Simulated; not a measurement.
# In3Rh3Dy3, PBE: a self-consistent calculation at fixed positions

Program: an electronic-structure code (development build), plane waves with its own PAW datasets. The cell matches entry 1524355 of the Crystallography Open Database, at 0.987 times its volume per atom.

## Input

Lengths are in Å, energies in eV and positions fractional. Keys for the starting density, mixing and convergence are left out.

```yaml
crystal:
  lattice:
    - [7.436308, 0.0, 0.0]
    - [-3.718154, 6.440032, 0.0]
    - [0.0, 0.0, 3.863496]
  atoms:
    - { symbol: In, position: [0.245, 0.0, 0.0] }
    - { symbol: In, position: [0.755, 0.755, 0.0] }
    - { symbol: In, position: [0.0, 0.245, 0.0] }
    - { symbol: Rh, position: [0.0, 0.0, 0.5] }
    - { symbol: Rh, position: [0.3333, 0.6667, 0.0] }
    - { symbol: Rh, position: [0.6667, 0.3333, 0.0] }
    - { symbol: Dy, position: [0.585, 0.0, 0.5] }
    - { symbol: Dy, position: [0.415, 0.415, 0.5] }
    - { symbol: Dy, position: [0.0, 0.585, 0.5] }
kpoints:
  mp_grid: { grid: [3, 3, 5], shift: [0.0, 0.0, 0.5] }
magnetization:
  spin_polarized: false
scf:
  occupations: { method: fermi_dirac }
  lower_state_search: "off"
hamiltonian:
  pseudopotentials: { kind: paw }
  xc: pbe
basis:
  ecutwfc: 420
```

## Result

- Free energy: -67813.5404 eV per cell, -7534.8378 eV per atom (its zero depends on the PAW datasets)
- Energy extrapolated to zero smearing: -67812.3858 eV per cell
- Valence electrons: 150
- k-points at the start of the run: 12
- Spin: not polarised

Electrons near each atom are the smooth valence density's integral over a sphere (radii in Å: In 1.40, Rh 1.40, Dy 1.40). The spheres may overlap, only waves up to 11 Å⁻¹ are summed, and the values aren't ionic charges.

| Atom | Electrons |
|---|---|
| In 1 | 11.68 |
| In 2 | 11.68 |
| In 3 | 11.68 |
| Rh 4 | 16.51 |
| Rh 5 | 16.27 |
| Rh 6 | 16.27 |
| Dy 7 | 17.96 |
| Dy 8 | 17.96 |
| Dy 9 | 17.96 |

Long-wave Fourier components of the smooth valence density, as its integral over the cell times exp(-iG·r), in electrons:

| h k l | d, Å | Re | Im |
|---|---|---|---|
| 0 1 0 | 6.440 | -0.75 | 0.00 |
| 1 0 0 | 6.440 | -0.75 | 0.00 |
| 1 -1 0 | 6.440 | -0.76 | 0.00 |
| 0 0 1 | 3.864 | -4.09 | 0.00 |
| 1 1 0 | 3.718 | 11.3 | 10.1 |
| 1 -2 0 | 3.718 | 11.3 | 10.1 |
| 2 -1 0 | 3.718 | 11.3 | -10.1 |
| 0 1 1 | 3.313 | -4.82 | 0.00 |
| 0 1 -1 | 3.313 | -4.82 | 0.00 |
| 1 0 1 | 3.313 | -4.82 | 0.00 |
| 1 0 -1 | 3.313 | -4.82 | 0.00 |
| 1 -1 1 | 3.313 | -4.83 | 0.00 |
| 1 -1 -1 | 3.313 | -4.83 | 0.00 |
| 0 2 0 | 3.220 | 18.1 | 0.00 |

This state isn't known to be the ground state.
